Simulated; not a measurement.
# Ag3Ca3As3, a composed functional: a self-consistent calculation at fixed positions

Program: an electronic-structure code (development build), plane waves with its own PAW datasets. The cell is strained, with displaced atoms. It was generated, and needn't be a real material.

## Input

Lengths are in Å, energies in eV and positions fractional. Keys for the starting density, mixing and convergence are left out.

```yaml
crystal:
  lattice:
    - [7.241137, 0.04934, -0.058188]
    - [-3.577839, 6.179943, -0.059248]
    - [-0.03449, -0.060463, 4.084502]
  atoms:
    - { symbol: Ag, position: [0.260265, 0.031779, 0.995576] }
    - { symbol: Ag, position: [0.731416, 0.755848, 0.051213] }
    - { symbol: Ag, position: [0.006979, 0.188292, 0.964905] }
    - { symbol: Ca, position: [0.542506, 0.985938, 0.537761] }
    - { symbol: Ca, position: [0.381088, 0.423921, 0.54031] }
    - { symbol: Ca, position: [0.029082, 0.631785, 0.427787] }
    - { symbol: As, position: [0.315082, 0.702028, 0.952982] }
    - { symbol: As, position: [0.660111, 0.366914, 0.945877] }
    - { symbol: As, position: [0.015558, 0.012247, 0.427891] }
kpoints:
  mp_grid: { grid: [3, 3, 5], shift: [0.5, 0.5, 0.5] }
magnetization:
  spin_polarized: false
scf:
  occupations: { method: fermi_dirac }
  lower_state_search: "off"
hamiltonian:
  pseudopotentials: { kind: paw }
  xc: { exchange: pbe, correlation: pbe }
basis:
  ecutwfc: 420
```

## Result

- Free energy: -42794.8473 eV per cell, -4754.9830 eV per atom (its zero depends on the PAW datasets)
- Energy extrapolated to zero smearing: -42794.8450 eV per cell
- Valence electrons: 132
- k-points at the start of the run: 23
- Spin: not polarised

Electrons near each atom are the smooth valence density's integral over a sphere (radii in Å: Ag 1.40, Ca 1.40, As 1.40). The spheres may overlap, only waves up to 11 Å⁻¹ are summed, and the values aren't ionic charges.

| Atom | Electrons |
|---|---|
| Ag 1 | 18.34 |
| Ag 2 | 18.20 |
| Ag 3 | 18.34 |
| Ca 4 | 8.61 |
| Ca 5 | 8.59 |
| Ca 6 | 8.61 |
| As 7 | 14.34 |
| As 8 | 14.13 |
| As 9 | 14.55 |

Long-wave Fourier components of the smooth valence density, as the integral over the cell of the density times exp(-iG·r), in electrons:

| h k l | d, Å | Re | Im |
|---|---|---|---|
| 1 0 0 | 6.289 | 8.77 | -8.16 |
| 1 -1 0 | 6.217 | 19.4 | -3.26 |
| 0 1 0 | 6.202 | 19.4 | 2.75 |
| 0 0 1 | 4.083 | 36.1 | 1.54 |
| 2 -1 0 | 3.620 | 16.9 | 20.0 |
| 1 1 0 | 3.611 | 12.9 | -20.5 |
| 1 -2 0 | 3.570 | 17.0 | 5.30 |
| 1 0 -1 | 3.470 | -8.24 | 12.1 |
| 0 1 -1 | 3.456 | -6.85 | 4.04 |
| 1 -1 1 | 3.414 | 1.16 | -11.5 |
| 1 -1 -1 | 3.412 | 7.01 | 6.24 |
| 1 0 1 | 3.381 | 0.64 | -7.54 |
| 0 1 1 | 3.366 | 11.3 | -5.73 |
| 2 0 0 | 3.145 | -3.13 | -5.57 |

This state isn't known to be the ground state.
